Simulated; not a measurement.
# SiLa2I2, r2SCAN: a self-consistent calculation at fixed positions

Program: an electronic-structure code (development build), plane waves with its own PAW datasets. The cell is a known structure type with other elements put in, then strained and with its atoms displaced. It was generated, and needn't be a real material.

## Input

Lengths are in Å, energies in eV and positions fractional. Keys for the starting density, mixing and convergence are left out.

```yaml
crystal:
  lattice:
    - [2.26478, 3.918535, 0.079287]
    - [-2.294321, 3.93559, 0.048721]
    - [-2.210105, 1.497363, 10.508723]
  atoms:
    - { symbol: Si, position: [0.899918, 0.050773, 0.982021] }
    - { symbol: La, position: [0.332171, 0.28458, 0.128592] }
    - { symbol: La, position: [0.60032, 0.722704, 0.85715] }
    - { symbol: I, position: [0.676186, 0.494193, 0.31296] }
    - { symbol: I, position: [0.253711, 0.500548, 0.680688] }
kpoints:
  mp_grid: { grid: [5, 5, 2], shift: [0.0, 0.0, 0.5] }
magnetization:
  spin_polarized: false
scf:
  occupations: { method: fermi_dirac, width: 0.1079 }
  lower_state_search: "off"
hamiltonian:
  pseudopotentials: { kind: paw }
  xc: r2scan
basis:
  ecutwfc: 500
```

## Result

- Free energy: -28230.4369 eV per cell, -5646.0874 eV per atom (its zero depends on the PAW datasets)
- Energy extrapolated to zero smearing: -28230.4244 eV per cell
- Valence electrons: 60
- k-points at the start of the run: 25
- Spin: not polarised

Electrons near each atom are the smooth valence density's integral over a sphere (radii in Å: Si 1.40, La 1.40, I 1.40). The spheres may overlap, only waves up to 11 Å⁻¹ are summed, and the values aren't ionic charges.

| Atom | Electrons |
|---|---|
| Si 1 | 3.52 |
| La 2 | 8.19 |
| La 3 | 8.26 |
| I 4 | 15.16 |
| I 5 | 15.17 |

Long-wave Fourier components of the smooth valence density, as its integral over the cell times exp(-iG·r), in electrons:

| h k l | d, Å | Re | Im |
|---|---|---|---|
| 0 0 1 | 10.498 | 3.63 | 0.76 |
| 0 0 2 | 5.249 | -18.1 | -0.28 |
| 0 1 1 | 3.927 | 1.59 | -0.35 |
| 1 0 0 | 3.913 | -11.6 | -1.59 |
| 1 1 0 | 3.879 | 1.46 | 0.86 |
| 1 1 1 | 3.839 | -19.1 | -4.73 |
| 0 1 0 | 3.832 | -24.5 | -1.03 |
| 1 0 -1 | 3.787 | -15.7 | -2.47 |
| 1 0 1 | 3.557 | 13.5 | 4.07 |
| 0 1 2 | 3.541 | 8.03 | 0.06 |
| 0 0 3 | 3.499 | 14.9 | 0.74 |
| 1 1 -1 | 3.467 | 9.14 | 2.72 |
| 1 1 2 | 3.383 | 20.9 | 6.40 |
| 0 1 -1 | 3.343 | 16.3 | -1.15 |

This state isn't known to be the ground state.
